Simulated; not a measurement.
# TmPb, r2SCAN: a self-consistent calculation at fixed positions

Program: an electronic-structure code (development build), plane waves with its own PAW datasets. The cell is a known structure type with other elements put in, then strained and with its atoms displaced. It was generated, and needn't be a real material.

## Input

Lengths are in Å, energies in eV and positions fractional. Keys for the starting density, mixing and convergence are left out.

```yaml
crystal:
  lattice:
    - [3.870415, 0.007887, -0.005063]
    - [0.007887, 3.871106, -0.00278]
    - [-0.005063, -0.00278, 3.891742]
  atoms:
    - { symbol: Tm, position: [0.950221, 0.020948, 0.979002] }
    - { symbol: Pb, position: [0.41635, 0.511919, 0.472158] }
kpoints:
  mp_grid: { grid: [5, 5, 5], shift: [0.5, 0.0, 0.0] }
magnetization:
  spin_polarized: false
scf:
  occupations: { method: gaussian, width: 0.2033 }
  lower_state_search: standard
hamiltonian:
  pseudopotentials: { kind: paw }
  xc: r2scan
basis:
  ecutwfc: 500
```

## Result

- Free energy: -24844.0729 eV per cell, -12422.0364 eV per atom (its zero depends on the PAW datasets)
- Energy extrapolated to zero smearing: -24843.9738 eV per cell
- Valence electrons: 37
- k-points at the start of the run: 63
- Spin: not polarised

Electrons near each atom are the smooth valence density's integral over a sphere (radii in Å: Tm 1.40, Pb 1.40). The spheres may overlap, only waves up to 11 Å⁻¹ are summed, and the values aren't ionic charges.

| Atom | Electrons |
|---|---|
| Tm 1 | 20.86 |
| Pb 2 | 12.13 |

Long-wave Fourier components of the smooth valence density, as its integral over the cell times exp(-iG·r), in electrons:

| h k l | d, Å | Re | Im |
|---|---|---|---|
| 0 0 1 | 3.892 | 8.40 | 0.70 |
| 0 1 0 | 3.871 | 8.28 | -1.64 |
| 1 0 0 | 3.870 | 8.80 | 0.73 |
| 1 0 -1 | 2.748 | 21.1 | 5.02 |
| 0 1 -1 | 2.747 | 21.0 | -5.58 |
| 1 1 0 | 2.743 | 20.8 | 5.64 |
| 0 1 1 | 2.743 | 21.7 | 0.68 |
| 1 0 1 | 2.741 | 18.7 | 10.8 |
| 1 -1 0 | 2.732 | 19.0 | 10.2 |
| 1 1 -1 | 2.245 | 8.16 | -0.74 |
| 1 1 1 | 2.239 | 8.30 | 1.06 |
| 1 -1 -1 | 2.237 | 7.79 | 1.92 |
| 1 -1 1 | 2.235 | 7.31 | 3.56 |
| 0 0 2 | 1.946 | 14.8 | 4.35 |

This state isn't known to be the ground state.
